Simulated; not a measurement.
# HSnGaY, a composed functional: a self-consistent calculation at fixed positions

Program: an electronic-structure code (development build), plane waves with its own PAW datasets. The cell is a known structure type with other elements put in, then strained and with its atoms displaced. It was generated, and needn't be a real material.

## Input

Lengths are in Å, energies in eV and positions fractional. Keys for the starting density, mixing and convergence are left out.

```yaml
crystal:
  lattice:
    - [2.142971, 3.975204, -0.081934]
    - [-2.18815, 4.001288, -0.064441]
    - [-0.019817, -0.095739, 4.920891]
  atoms:
    - { symbol: H, position: [0.679634, 0.673104, 0.972189] }
    - { symbol: Sn, position: [0.318839, 0.33306, 0.452319] }
    - { symbol: Ga, position: [0.632492, 0.689295, 0.6144] }
    - { symbol: "Y", position: [0.00224, 0.001171, 0.983266] }
kpoints:
  mp_grid: { grid: [3, 3, 3], shift: [0, 0, 0] }
magnetization:
  spin_polarized: false
scf:
  occupations: { method: fermi_dirac }
hamiltonian:
  pseudopotentials: { kind: paw }
  xc:
    exchange: pbe
    correlation: pbe
    exx: { coeff: 0.302, omega: 0.151 }
basis:
  ecutwfc: 420
```

## Result

The hybrid ran on the mesh above. Its free energy and density were then corrected to a 5×5×4 mesh, by adding the change that a PBE run showed between the two meshes.

- Free energy: -13681.2223 eV per cell, -3420.3056 eV per atom (its zero depends on the PAW datasets)
- Valence electrons: 39
- k-points at the start of the run: 14
- Spin: not polarised

Electrons near each atom are the smooth valence density's integral over a sphere (radii in Å: H 0.66, Sn 1.40, Ga 1.40, Y 1.40). The spheres may overlap, only waves up to 11 Å⁻¹ are summed, and the values aren't ionic charges.

| Atom | Electrons |
|---|---|
| H 1 | 0.63 |
| Sn 2 | 12.32 |
| Ga 3 | 12.16 |
| Y 4 | 8.67 |

Long-wave Fourier components of the smooth valence density, as its integral over the cell times exp(-iG·r), in electrons:

| h k l | d, Å | Re | Im |
|---|---|---|---|
| 0 0 1 | 4.918 | -10.4 | 5.01 |
| 1 1 0 | 3.986 | -4.07 | -1.92 |
| 0 1 0 | 3.825 | -2.53 | 1.62 |
| 1 0 0 | 3.787 | -4.82 | -0.73 |
| 1 1 -1 | 3.156 | 5.02 | -0.28 |
| 1 1 1 | 3.041 | 19.8 | -1.57 |
| 1 0 -1 | 3.038 | 19.5 | 5.09 |
| 0 1 -1 | 3.035 | 19.1 | 1.48 |
| 0 1 1 | 3.004 | 3.42 | 0.45 |
| 1 0 1 | 2.964 | 5.85 | -0.01 |
| 0 0 2 | 2.459 | 11.0 | -3.23 |
| 1 2 0 | 2.277 | 17.9 | -0.14 |
| 2 1 0 | 2.253 | 17.2 | 3.02 |
| 1 -1 0 | 2.165 | 16.4 | 3.04 |

This state isn't known to be the ground state.
